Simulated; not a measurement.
# Lu2K2S4Se, PBEsol: a self-consistent calculation at fixed positions

Program: an electronic-structure code (development build), plane waves with its own PAW datasets. The cell is a crystal's, with a point defect. It was generated, and needn't be a real material.

## Input

Lengths are in Å, energies in eV and positions fractional. Keys for the starting density, mixing and convergence are left out.

```yaml
crystal:
  lattice:
    - [6.048322, 3.56674, -0.004909]
    - [-1.98284, 3.50912, 0.033679]
    - [-2.035093, 1.211333, 7.330003]
  atoms:
    - { symbol: Lu, position: [0.241138, 0.23782, 0.507844] }
    - { symbol: Lu, position: [0.758354, 0.747358, 0.496204] }
    - { symbol: K, position: [0.003638, 0.018836, 0.99513] }
    - { symbol: K, position: [0.498215, 0.519743, 0.988418] }
    - { symbol: S, position: [0.111499, 0.651391, 0.702698] }
    - { symbol: S, position: [0.61652, 0.146181, 0.694607] }
    - { symbol: S, position: [0.392236, 0.833052, 0.298563] }
    - { symbol: S, position: [0.889714, 0.381421, 0.298846] }
    - { symbol: Se, position: [0.539515, 0.29327, 0.381719] }
kpoints:
  mp_grid: { grid: [3, 5, 3], shift: [0.5, 0.5, 0.0] }
magnetization:
  spin_polarized: false
scf:
  occupations: { method: fermi_dirac }
  lower_state_search: "off"
hamiltonian:
  pseudopotentials: { kind: paw }
  xc: pbesol
total_charge: -2
basis:
  ecutwfc: 420
```

## Result

- Free energy: -41207.1264 eV per cell, -4578.5696 eV per atom (its zero depends on the PAW datasets)
- Energy extrapolated to zero smearing: -41207.0732 eV per cell
- Valence electrons: 110
- k-points at the start of the run: 23
- Spin: not polarised

Electrons near each atom are the smooth valence density's integral over a sphere (radii in Å: Lu 1.40, K 1.40, S 1.32, Se 1.40). The spheres may overlap, only waves up to 11 Å⁻¹ are summed, and the values aren't ionic charges.

| Atom | Electrons |
|---|---|
| Lu 1 | 23.21 |
| Lu 2 | 23.30 |
| K 3 | 7.91 |
| K 4 | 7.97 |
| S 5 | 5.46 |
| S 6 | 5.55 |
| S 7 | 5.65 |
| S 8 | 5.49 |
| Se 9 | 16.06 |

Long-wave Fourier components of the smooth valence density, as its integral over the cell times exp(-iG·r), in electrons:

| h k l | d, Å | Re | Im |
|---|---|---|---|
| 0 0 1 | 7.312 | -47.9 | -8.77 |
| 1 0 0 | 6.931 | -11.8 | 3.60 |
| 1 0 -1 | 5.486 | 3.89 | -12.2 |
| 1 0 1 | 4.671 | 11.2 | 5.83 |
| 0 1 1 | 3.902 | -4.85 | 11.9 |
| 0 1 0 | 3.868 | -3.04 | -11.3 |
| 0 0 2 | 3.656 | 39.1 | 12.3 |
| 1 1 0 | 3.471 | -19.3 | 7.26 |
| 1 0 -2 | 3.470 | 6.33 | 12.2 |
| 2 0 0 | 3.465 | -13.0 | -6.08 |
| 1 -1 -1 | 3.433 | -16.6 | 10.9 |
| 1 1 1 | 3.368 | 38.1 | -10.6 |
| 2 0 -1 | 3.345 | 30.9 | 11.4 |
| 1 -1 0 | 3.291 | 35.3 | -12.0 |

This state isn't known to be the ground state.
